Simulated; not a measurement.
# Ba2Br2F2, PBEsol: a self-consistent calculation at fixed positions

Program: an electronic-structure code (development build), plane waves with its own PAW datasets. The cell is strained, with displaced atoms. It was generated, and needn't be a real material.

## Input

Lengths are in Å, energies in eV and positions fractional. Keys for the starting density, mixing and convergence are left out.

```yaml
crystal:
  lattice:
    - [4.453837, -0.054598, 0.021293]
    - [-0.054598, 4.540042, -0.008473]
    - [0.035146, -0.013986, 7.424488]
  atoms:
    - { symbol: Ba, position: [0.269227, 0.289273, 0.167914] }
    - { symbol: Ba, position: [0.74973, 0.677176, 0.818456] }
    - { symbol: Br, position: [0.23164, 0.242201, 0.674957] }
    - { symbol: Br, position: [0.72055, 0.761268, 0.377308] }
    - { symbol: F, position: [0.750318, 0.268538, 0.982038] }
    - { symbol: F, position: [0.204111, 0.749367, 0.979714] }
kpoints:
  mp_grid: { grid: [4, 4, 3], shift: [0.5, 0.0, 0.0] }
magnetization:
  spin_polarized: false
scf:
  occupations: { method: fermi_dirac, width: 0.0895 }
  lower_state_search: "off"
hamiltonian:
  pseudopotentials: { kind: paw }
  xc: pbesol
basis:
  ecutwfc: 420
```

## Result

- Free energy: -18811.3409 eV per cell, -3135.2235 eV per atom (its zero depends on the PAW datasets)
- Energy extrapolated to zero smearing: -18811.3409 eV per cell
- Valence electrons: 48
- k-points at the start of the run: 24
- Spin: not polarised

Electrons near each atom are the smooth valence density's integral over a sphere (radii in Å: Ba 1.40, Br 1.40, F 0.96). The spheres may overlap, only waves up to 11 Å⁻¹ are summed, and the values aren't ionic charges.

| Atom | Electrons |
|---|---|
| Ba 1 | 7.34 |
| Ba 2 | 7.49 |
| Br 3 | 6.13 |
| Br 4 | 6.08 |
| F 5 | 6.74 |
| F 6 | 6.71 |

Long-wave Fourier components of the smooth valence density, as its integral over the cell times exp(-iG·r), in electrons:

| h k l | d, Å | Re | Im |
|---|---|---|---|
| 0 0 1 | 7.424 | 13.6 | 3.24 |
| 0 1 0 | 4.539 | -4.27 | -0.33 |
| 1 0 0 | 4.453 | 0.79 | 0.28 |
| 0 1 -1 | 3.879 | -0.84 | -0.48 |
| 0 1 1 | 3.866 | -4.30 | -2.62 |
| 1 0 1 | 3.835 | -0.40 | 0.56 |
| 1 0 -1 | 3.803 | 3.95 | -2.80 |
| 0 0 2 | 3.712 | 3.91 | 3.20 |
| 1 -1 0 | 3.218 | 2.63 | -2.43 |
| 1 1 0 | 3.141 | -2.03 | -0.22 |
| 1 -1 1 | 2.963 | -8.64 | -3.95 |
| 1 -1 -1 | 2.942 | -13.1 | -2.35 |
| 1 1 1 | 2.897 | 13.2 | 2.02 |
| 1 1 -1 | 2.888 | 8.52 | 0.59 |

This state isn't known to be the ground state.
